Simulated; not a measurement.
# OSnFH2, HSE06: a self-consistent calculation at fixed positions

Program: an electronic-structure code (development build), plane waves with its own PAW datasets. The system is an isolated atom, molecule or cluster in a periodic box.

## Input

Lengths are in Å, energies in eV and positions fractional. Keys for the starting density, mixing and convergence are left out.

```yaml
crystal:
  lattice:
    - [11.696501, 0.0, 0.0]
    - [0.0, 10.904736, 0.0]
    - [0.0, 0.0, 10.974901]
  atoms:
    - { symbol: O, position: [0.627217008, 0.448217686, 0.603606658], spin: 1.0 }
    - { symbol: Sn, position: [0.477079078, 0.487277766, 0.510546239], spin: 0.0 }
    - { symbol: F, position: [0.471545125, 0.368433133, 0.385066346], spin: 0.0 }
    - { symbol: H, position: [0.372782992, 0.461214831, 0.614933654], spin: 0.0 }
    - { symbol: H, position: [0.484561173, 0.631566867, 0.463354373], spin: 0.0 }
kpoints:
  mp_grid: { grid: [1, 1, 1], shift: [0, 0, 0] }
magnetization:
  spin_polarized: true
scf:
  occupations: { method: fermi_dirac }
hamiltonian:
  pseudopotentials: { kind: paw }
  xc: hse06
basis:
  ecutwfc: 420
```

## Result

- Free energy: -7431.5033 eV per cell, -1486.3007 eV per atom (its zero depends on the PAW datasets)
- Energy extrapolated to zero smearing: -7431.5033 eV per cell
- Valence electrons: 29
- k-points at the start of the run: 1
- Spin: collinear
- Total spin moment of the cell: about 1.0 μB

Electrons near each atom are the smooth valence density's integral over a sphere (radii in Å: O 0.95, Sn 1.40, F 0.96, H 0.66). The spheres may overlap, only waves up to 11 Å⁻¹ are summed, and the values aren't ionic charges. The spin moments are the program's own, from other spheres that don't overlap.

| Atom | Electrons | Spin moment, μB |
|---|---|---|
| O 1 | 5.35 | 0.85 |
| Sn 2 | 12.66 | 0.00 |
| F 3 | 6.75 | 0.00 |
| H 4 | 0.66 | 0.01 |
| H 5 | 0.67 | 0.01 |

Long-wave Fourier components of the smooth valence density, as its integral over the cell times exp(-iG·r), in electrons:

| h k l | d, Å | Re | Im |
|---|---|---|---|
| 1 0 0 | 11.697 | -25.7 | 0.47 |
| 0 0 1 | 10.975 | -24.6 | 0.29 |
| 0 1 0 | 10.905 | -24.9 | -7.73 |
| 1 0 1 | 8.003 | 19.1 | 0.93 |
| 1 0 -1 | 8.003 | 24.9 | -1.08 |
| 1 1 0 | 7.976 | 22.2 | 6.09 |
| 1 -1 0 | 7.976 | 21.8 | -7.49 |
| 0 1 1 | 7.736 | 19.6 | 4.20 |
| 0 1 -1 | 7.736 | 23.3 | 7.42 |
| 1 1 1 | 6.452 | -14.7 | -3.20 |
| 1 1 -1 | 6.452 | -23.9 | -6.47 |
| 1 -1 1 | 6.452 | -18.7 | 4.45 |
| 1 -1 -1 | 6.452 | -19.1 | 6.25 |
| 2 0 0 | 5.848 | 18.0 | 1.07 |

This state isn't known to be the ground state.
